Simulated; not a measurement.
# HoAl3, PBE: a self-consistent calculation at fixed positions

Program: an electronic-structure code (development build), plane waves with its own PAW datasets. The cell is a known structure type with other elements put in, then strained and with its atoms displaced. It was generated, and needn't be a real material.

## Input

Lengths are in Å, energies in eV and positions fractional. Keys for the starting density, mixing and convergence are left out.

```yaml
crystal:
  lattice:
    - [4.021887, 0.00548, 0.001809]
    - [0.00548, 4.03088, 0.003933]
    - [0.001809, 0.003933, 4.040323]
  atoms:
    - { symbol: Ho, position: [0.957648, 0.995622, 0.975052] }
    - { symbol: Al, position: [0.016338, 0.558822, 0.521689] }
    - { symbol: Al, position: [0.527461, 0.030496, 0.537095] }
    - { symbol: Al, position: [0.484419, 0.544205, 0.889285] }
kpoints:
  mp_grid: { grid: [5, 5, 5], shift: [0.0, 0.0, 0.0] }
magnetization:
  spin_polarized: false
scf:
  occupations: { method: fermi_dirac }
  lower_state_search: "off"
hamiltonian:
  pseudopotentials: { kind: paw }
  xc: pbe
basis:
  ecutwfc: 420
```

## Result

- Free energy: -12928.8496 eV per cell, -3232.2124 eV per atom (its zero depends on the PAW datasets)
- Energy extrapolated to zero smearing: -12928.5530 eV per cell
- Valence electrons: 30
- k-points at the start of the run: 63
- Spin: not polarised

Electrons near each atom are the smooth valence density's integral over a sphere (radii in Å: Ho 1.40, Al 1.40). The spheres may overlap, only waves up to 11 Å⁻¹ are summed, and the values aren't ionic charges.

| Atom | Electrons |
|---|---|
| Ho 1 | 19.45 |
| Al 2 | 2.46 |
| Al 3 | 2.50 |
| Al 4 | 2.54 |

Long-wave Fourier components of the smooth valence density, as its integral over the cell times exp(-iG·r), in electrons:

| h k l | d, Å | Re | Im |
|---|---|---|---|
| 0 0 1 | 4.040 | 14.5 | 3.91 |
| 0 1 0 | 4.031 | 15.0 | 1.06 |
| 1 0 0 | 4.022 | 14.3 | 4.25 |
| 0 1 1 | 2.856 | 12.4 | 2.21 |
| 1 0 1 | 2.852 | 11.6 | 4.98 |
| 1 1 0 | 2.851 | 12.1 | 4.09 |
| 0 1 -1 | 2.851 | 12.7 | -1.47 |
| 1 0 -1 | 2.849 | 12.6 | 1.67 |
| 1 -1 0 | 2.843 | 12.2 | 3.13 |
| 1 1 1 | 2.332 | 9.85 | 4.71 |
| 1 1 -1 | 2.327 | 10.9 | 1.49 |
| 1 -1 -1 | 2.326 | 11.0 | 0.93 |
| 1 -1 1 | 2.324 | 10.1 | 4.19 |
| 0 0 2 | 2.020 | 8.61 | 2.87 |

This state isn't known to be the ground state.
